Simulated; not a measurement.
# Cr2O2Br2, a composed functional: a self-consistent calculation at fixed positions

Program: an electronic-structure code (development build), plane waves with its own PAW datasets. The cell is strained, with displaced atoms. It was generated, and needn't be a real material.

## Input

Lengths are in Å, energies in eV and positions fractional. Keys for the starting density, mixing and convergence are left out.

```yaml
crystal:
  lattice:
    - [3.737384, -0.060563, 0.017486]
    - [-0.05067, 3.213103, -0.033698]
    - [0.037841, -0.087163, 8.443263]
  atoms:
    - { symbol: Cr, position: [0.232429, 0.234962, 0.105718], spin: 3.0 }
    - { symbol: Cr, position: [0.746973, 0.738523, 0.895973], spin: 3.0 }
    - { symbol: O, position: [0.241861, 0.76601, 0.967237], spin: 0.0 }
    - { symbol: O, position: [0.744549, 0.250352, 0.045748], spin: 0.0 }
    - { symbol: Br, position: [0.257444, 0.761736, 0.312552], spin: 0.0 }
    - { symbol: Br, position: [0.742149, 0.246592, 0.683414], spin: 0.0 }
kpoints:
  mp_grid: { grid: [3, 3, 1], shift: [0, 0, 0] }
magnetization:
  spin_polarized: true
scf:
  occupations: { method: gaussian, width: 0.0123 }
hamiltonian:
  pseudopotentials: { kind: paw }
  xc:
    exchange: pbe
    correlation: pbe
    exx: [{ coeff: 0.216, omega: 0.405 }, { coeff: 0.075 }]
basis:
  ecutwfc: 420
```

## Result

The hybrid ran on the mesh above. Its free energy and density were then corrected to a 5×6×2 mesh, by adding the change that a PBE run showed between the two meshes.

- Free energy: -13462.1617 eV per cell, -2243.6936 eV per atom (its zero depends on the PAW datasets)
- Valence electrons: 54
- k-points at the start of the run: 5
- Spin: collinear
- Total spin moment of the cell: about 6.0 μB

Electrons near each atom are the smooth valence density's integral over a sphere (radii in Å: Cr 1.40, O 0.95, Br 1.40). The spheres may overlap, only waves up to 11 Å⁻¹ are summed, and the values aren't ionic charges. The spin moments are the program's own, from other spheres that don't overlap.

| Atom | Electrons | Spin moment, μB |
|---|---|---|
| Cr 1 | 14.15 | 2.35 |
| Cr 2 | 13.83 | 2.44 |
| O 3 | 5.84 | 0.02 |
| O 4 | 5.82 | 0.01 |
| Br 5 | 6.26 | -0.01 |
| Br 6 | 6.23 | -0.01 |

Long-wave Fourier components of the smooth valence density, as its integral over the cell times exp(-iG·r), in electrons:

| h k l | d, Å | Re | Im |
|---|---|---|---|
| 0 0 1 | 8.442 | 27.0 | -0.65 |
| 0 0 2 | 4.221 | 8.41 | -0.97 |
| 1 0 0 | 3.736 | 0.67 | 0.05 |
| 1 0 1 | 3.427 | -15.4 | -0.77 |
| 1 0 -1 | 3.405 | 17.2 | 0.64 |
| 0 1 0 | 3.211 | 0.99 | -0.01 |
| 0 1 -1 | 3.022 | 8.68 | 1.20 |
| 0 1 1 | 2.981 | -7.71 | -0.79 |
| 0 0 3 | 2.814 | 3.99 | -0.49 |
| 1 0 2 | 2.810 | -9.15 | -0.98 |
| 1 0 -2 | 2.785 | 10.0 | 0.88 |
| 0 1 -2 | 2.582 | 23.2 | 1.50 |
| 0 1 2 | 2.531 | -22.2 | -0.69 |
| 1 -1 0 | 2.474 | 4.78 | -1.16 |

This state isn't known to be the ground state.
